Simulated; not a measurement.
# Li4Y4O8, r2SCAN: a self-consistent calculation at fixed positions

Program: an electronic-structure code (development build), plane waves with its own PAW datasets. The cell matches entry 1008941 of the Crystallography Open Database, at 1.002 times its volume per atom.

## Input

Lengths are in Å, energies in eV and positions fractional. Keys for the starting density, mixing and convergence are left out.

```yaml
crystal:
  lattice:
    - [6.12488, 0.0, 0.0]
    - [0.0, 6.189931, 0.0]
    - [-2.994075, 0.0, 5.446199]
  atoms:
    - { symbol: Li, position: [0.25, 0.625, 0.0] }
    - { symbol: Li, position: [0.75, 0.125, 0.5] }
    - { symbol: Li, position: [0.75, 0.375, 0.0] }
    - { symbol: Li, position: [0.25, 0.875, 0.5] }
    - { symbol: "Y", position: [0.25, 0.125, 0.0] }
    - { symbol: "Y", position: [0.75, 0.625, 0.5] }
    - { symbol: "Y", position: [0.75, 0.875, 0.0] }
    - { symbol: "Y", position: [0.25, 0.375, 0.5] }
    - { symbol: O, position: [0.0, 0.15, 0.2] }
    - { symbol: O, position: [0.0, 0.65, 0.3] }
    - { symbol: O, position: [0.0, 0.85, 0.8] }
    - { symbol: O, position: [0.0, 0.35, 0.7] }
    - { symbol: O, position: [0.45, 0.1, 0.75] }
    - { symbol: O, position: [0.55, 0.6, 0.75] }
    - { symbol: O, position: [0.55, 0.9, 0.25] }
    - { symbol: O, position: [0.45, 0.4, 0.25] }
kpoints:
  mp_grid: { grid: [4, 3, 4], shift: [0.0, 0.0, 0.0] }
magnetization:
  spin_polarized: false
scf:
  occupations: { method: tetrahedron }
  lower_state_search: "off"
hamiltonian:
  pseudopotentials: { kind: paw }
  xc: r2scan
basis:
  ecutwfc: 500
```

## Result

- Free energy: -20837.4029 eV per cell, -1302.3377 eV per atom (its zero depends on the PAW datasets)
- Valence electrons: 104
- k-points at the start of the run: 20
- Spin: not polarised

Electrons near each atom are the smooth valence density's integral over a sphere (radii in Å: Li 1.40, Y 1.40, O 0.95). The spheres may overlap, only waves up to 11 Å⁻¹ are summed, and the values aren't ionic charges.

| Atom | Electrons |
|---|---|
| Li 1 | 3.02 |
| Li 2 | 3.02 |
| Li 3 | 3.02 |
| Li 4 | 3.02 |
| Y 5 | 9.07 |
| Y 6 | 9.07 |
| Y 7 | 9.07 |
| Y 8 | 9.07 |
| O 9 | 5.74 |
| O 10 | 5.74 |
| O 11 | 5.74 |
| O 12 | 5.74 |
| O 13 | 5.73 |
| O 14 | 5.73 |
| O 15 | 5.73 |
| O 16 | 5.73 |

Long-wave Fourier components of the smooth valence density, as its integral over the cell times exp(-iG·r), in electrons:

| h k l | d, Å | Re | Im |
|---|---|---|---|
| 1 0 0 | 5.367 | 1.19 | 0.00 |
| 0 1 1 | 4.089 | 17.6 | 0.00 |
| 0 1 -1 | 4.089 | 17.6 | 0.00 |
| 1 1 0 | 4.055 | -17.5 | 0.00 |
| 1 -1 0 | 4.055 | 17.5 | 0.00 |
| 1 1 -1 | 4.030 | -1.51 | 0.00 |
| 1 -1 -1 | 4.030 | -1.51 | 0.00 |
| 1 0 -2 | 3.106 | 2.78 | 0.00 |
| 1 1 1 | 2.801 | 7.67 | 0.00 |
| 1 -1 1 | 2.801 | 7.67 | 0.00 |
| 1 1 -2 | 2.776 | 2.91 | 0.00 |
| 1 -1 -2 | 2.776 | -2.91 | 0.00 |
| 2 1 -1 | 2.745 | 2.95 | 0.00 |
| 2 -1 -1 | 2.745 | 2.95 | 0.00 |

This state isn't known to be the ground state.
